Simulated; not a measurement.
# BI3, revPBE0: a self-consistent calculation at fixed positions

Program: an electronic-structure code (development build), plane waves with its own PAW datasets. The system is an isolated atom, molecule or cluster in a periodic box.

## Input

Lengths are in Å, energies in eV and positions fractional. Keys for the starting density, mixing and convergence are left out.

```yaml
crystal:
  lattice:
    - [11.27415, 0.0, 0.0]
    - [0.0, 10.472798, 0.0]
    - [0.0, 0.0, 10.956905]
  atoms:
    - { symbol: B, position: [0.48590457, 0.523982138, 0.491433857] }
    - { symbol: I, position: [0.653714259, 0.627217357, 0.49869817] }
    - { symbol: I, position: [0.346285741, 0.570033432, 0.643687923] }
    - { symbol: I, position: [0.440094159, 0.372782643, 0.356312077] }
kpoints:
  mp_grid: { grid: [1, 1, 1], shift: [0, 0, 0] }
magnetization:
  spin_polarized: false
scf:
  occupations: { method: fermi_dirac }
hamiltonian:
  pseudopotentials: { kind: paw }
  xc: revpbe0
basis:
  ecutwfc: 420
```

## Result

- Free energy: -22721.4977 eV per cell, -5680.3744 eV per atom (its zero depends on the PAW datasets)
- Valence electrons: 54
- k-points at the start of the run: 1
- Spin: not polarised

Electrons near each atom are the smooth valence density's integral over a sphere (radii in Å: B 1.15, I 1.40). The spheres may overlap, only waves up to 11 Å⁻¹ are summed, and the values aren't ionic charges.

| Atom | Electrons |
|---|---|
| B 1 | 2.44 |
| I 2 | 15.11 |
| I 3 | 15.06 |
| I 4 | 15.09 |

Long-wave Fourier components of the smooth valence density, as its integral over the cell times exp(-iG·r), in electrons:

| h k l | d, Å | Re | Im |
|---|---|---|---|
| 1 0 0 | 11.274 | -36.4 | -6.25 |
| 0 0 1 | 10.957 | -39.1 | -0.24 |
| 0 1 0 | 10.473 | -39.9 | 7.28 |
| 1 0 1 | 7.857 | 31.5 | 3.54 |
| 1 0 -1 | 7.857 | 20.1 | -5.54 |
| 1 1 0 | 7.673 | 19.0 | 6.65 |
| 1 -1 0 | 7.673 | 34.4 | 7.04 |
| 0 1 1 | 7.571 | 14.9 | -10.9 |
| 0 1 -1 | 7.571 | 42.3 | -6.35 |
| 1 1 1 | 6.285 | -6.20 | 7.02 |
| 1 1 -1 | 6.285 | -15.8 | -3.86 |
| 1 -1 1 | 6.285 | -43.0 | -12.3 |
| 1 -1 -1 | 6.285 | -10.4 | 5.43 |
| 2 0 0 | 5.637 | 2.55 | 10.1 |

This state isn't known to be the ground state.
